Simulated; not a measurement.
# Li4O4Pd2, r2SCAN: a self-consistent calculation at fixed positions

Program: an electronic-structure code (development build), plane waves with its own PAW datasets. The cell is a known structure type with other elements put in, at an estimated volume. It was generated, and needn't be a real material.

## Input

Lengths are in Å, energies in eV and positions fractional. Keys for the starting density, mixing and convergence are left out.

```yaml
crystal:
  lattice:
    - [1.81985374, 4.26955535, -4.6716351]
    - [3.63970648, 0.0, 0.0]
    - [-1.81985374, 1.42318578, 4.6716351]
  atoms:
    - { symbol: Li, position: [0.14065, 0.7187, 0.57805] }
    - { symbol: Li, position: [0.64065, 0.7187, 0.07805] }
    - { symbol: Li, position: [0.35935, 0.2813, 0.92195] }
    - { symbol: Li, position: [0.85935, 0.2813, 0.42195] }
    - { symbol: O, position: [0.17865, 0.1427, 0.46405] }
    - { symbol: O, position: [0.67865, 0.1427, 0.96405] }
    - { symbol: O, position: [0.32135, 0.8573, 0.03595] }
    - { symbol: O, position: [0.82135, 0.8573, 0.53595] }
    - { symbol: Pd, position: [0.0, 0.0, 0.0], spin: 1.0 }
    - { symbol: Pd, position: [0.5, 0.0, 0.5], spin: 1.0 }
kpoints:
  mp_grid: { grid: [4, 5, 4], shift: [0.0, 0.5, 0.0] }
magnetization:
  spin_polarized: true
scf:
  occupations: { method: fermi_dirac }
hamiltonian:
  pseudopotentials: { kind: paw }
  xc: r2scan
total_charge: -2
basis:
  ecutwfc: 500
```

## Result

- Free energy: -17046.2234 eV per cell, -1704.6223 eV per atom (its zero depends on the PAW datasets)
- Energy extrapolated to zero smearing: -17046.2087 eV per cell
- Valence electrons: 74
- k-points at the start of the run: 42
- Spin: collinear
- Total spin moment of the cell: about 1.9 μB

Electrons near each atom are the smooth valence density's integral over a sphere (radii in Å: Li 1.40, O 0.95, Pd 1.40). The spheres may overlap, only waves up to 11 Å⁻¹ are summed, and the values aren't ionic charges. The spin moments are the program's own, from other spheres that don't overlap.

| Atom | Electrons | Spin moment, μB |
|---|---|---|
| Li 1 | 4.18 | 0.01 |
| Li 2 | 4.18 | 0.01 |
| Li 3 | 4.18 | 0.01 |
| Li 4 | 4.18 | 0.01 |
| O 5 | 5.93 | 0.13 |
| O 6 | 5.93 | 0.13 |
| O 7 | 5.93 | 0.13 |
| O 8 | 5.93 | 0.13 |
| Pd 9 | 18.34 | 0.58 |
| Pd 10 | 18.34 | 0.58 |

Long-wave Fourier components of the smooth valence density, as its integral over the cell times exp(-iG·r), in electrons:

| h k l | d, Å | Re | Im |
|---|---|---|---|
| 1 0 -1 | 4.672 | 16.3 | 0.00 |
| 0 1 0 | 3.392 | 35.9 | 0.00 |
| 1 1 -1 | 3.392 | 35.9 | 0.00 |
| 1 0 1 | 2.723 | 9.79 | 0.00 |
| 2 0 0 | 2.723 | 9.79 | 0.00 |
| 1 -1 -1 | 2.366 | 8.56 | 0.00 |
| 2 1 -2 | 2.366 | 8.56 | 0.00 |
| 2 0 -2 | 2.336 | 10.0 | 0.00 |
| 1 -1 1 | 2.242 | 9.74 | 0.00 |
| 2 1 0 | 2.242 | 9.74 | 0.00 |
| 0 0 2 | 2.101 | 31.7 | 0.00 |
| 3 0 -1 | 2.101 | 31.7 | 0.00 |
| 1 1 1 | 2.021 | 12.5 | 0.00 |
| 0 1 -2 | 2.021 | 12.5 | 0.00 |

This state isn't known to be the ground state.
